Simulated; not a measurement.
# Au2TmSi2, PBE: a self-consistent calculation at fixed positions

Program: an electronic-structure code (development build), plane waves with its own PAW datasets. The cell is a known structure type with other elements put in, then strained and with its atoms displaced. It was generated, and needn't be a real material.

## Input

Lengths are in Å, energies in eV and positions fractional. Keys for the starting density, mixing and convergence are left out.

```yaml
crystal:
  lattice:
    - [0.013518, 4.207625, 0.012823]
    - [4.223834, 0.013518, -0.000469]
    - [2.119239, 2.095176, -5.052943]
  atoms:
    - { symbol: Au, position: [0.739232, 0.24931, 0.494044] }
    - { symbol: Au, position: [0.242322, 0.732076, 0.5125] }
    - { symbol: Tm, position: [0.999015, 0.989429, 0.007059] }
    - { symbol: Si, position: [0.367444, 0.356667, 0.252878] }
    - { symbol: Si, position: [0.618556, 0.618581, 0.755446] }
kpoints:
  mp_grid: { grid: [5, 5, 4], shift: [0.5, 0.5, 0.0] }
magnetization:
  spin_polarized: false
scf:
  occupations: { method: fermi_dirac }
  lower_state_search: "off"
hamiltonian:
  pseudopotentials: { kind: paw }
  xc: pbe
basis:
  ecutwfc: 420
```

## Result

- Free energy: -40483.9774 eV per cell, -8096.7955 eV per atom (its zero depends on the PAW datasets)
- Energy extrapolated to zero smearing: -40483.7901 eV per cell
- Valence electrons: 69
- k-points at the start of the run: 51
- Spin: not polarised

Electrons near each atom are the smooth valence density's integral over a sphere (radii in Å: Au 1.40, Tm 1.40, Si 1.40). The spheres may overlap, only waves up to 11 Å⁻¹ are summed, and the values aren't ionic charges.

| Atom | Electrons |
|---|---|
| Au 1 | 18.18 |
| Au 2 | 18.17 |
| Tm 3 | 20.86 |
| Si 4 | 3.73 |
| Si 5 | 3.71 |

Long-wave Fourier components of the smooth valence density, as its integral over the cell times exp(-iG·r), in electrons:

| h k l | d, Å | Re | Im |
|---|---|---|---|
| 0 0 1 | 5.059 | -11.9 | -0.23 |
| 0 1 1 | 3.898 | 15.0 | 0.24 |
| 0 1 0 | 3.897 | 13.8 | 0.90 |
| 1 0 0 | 3.893 | 15.0 | -0.03 |
| 1 0 1 | 3.877 | 17.1 | -0.67 |
| 1 1 1 | 2.990 | -5.42 | -1.59 |
| 1 -1 0 | 2.971 | -5.46 | -1.01 |
| 1 0 -1 | 2.639 | 14.5 | 0.72 |
| 0 1 2 | 2.636 | 16.7 | -0.28 |
| 0 1 -1 | 2.635 | 17.7 | 1.89 |
| 1 0 2 | 2.624 | 12.8 | -1.25 |
| 1 1 0 | 2.579 | 34.2 | 3.36 |
| 1 1 2 | 2.570 | 34.3 | 1.28 |
| 1 -1 -1 | 2.567 | 34.3 | 0.18 |

This state isn't known to be the ground state.
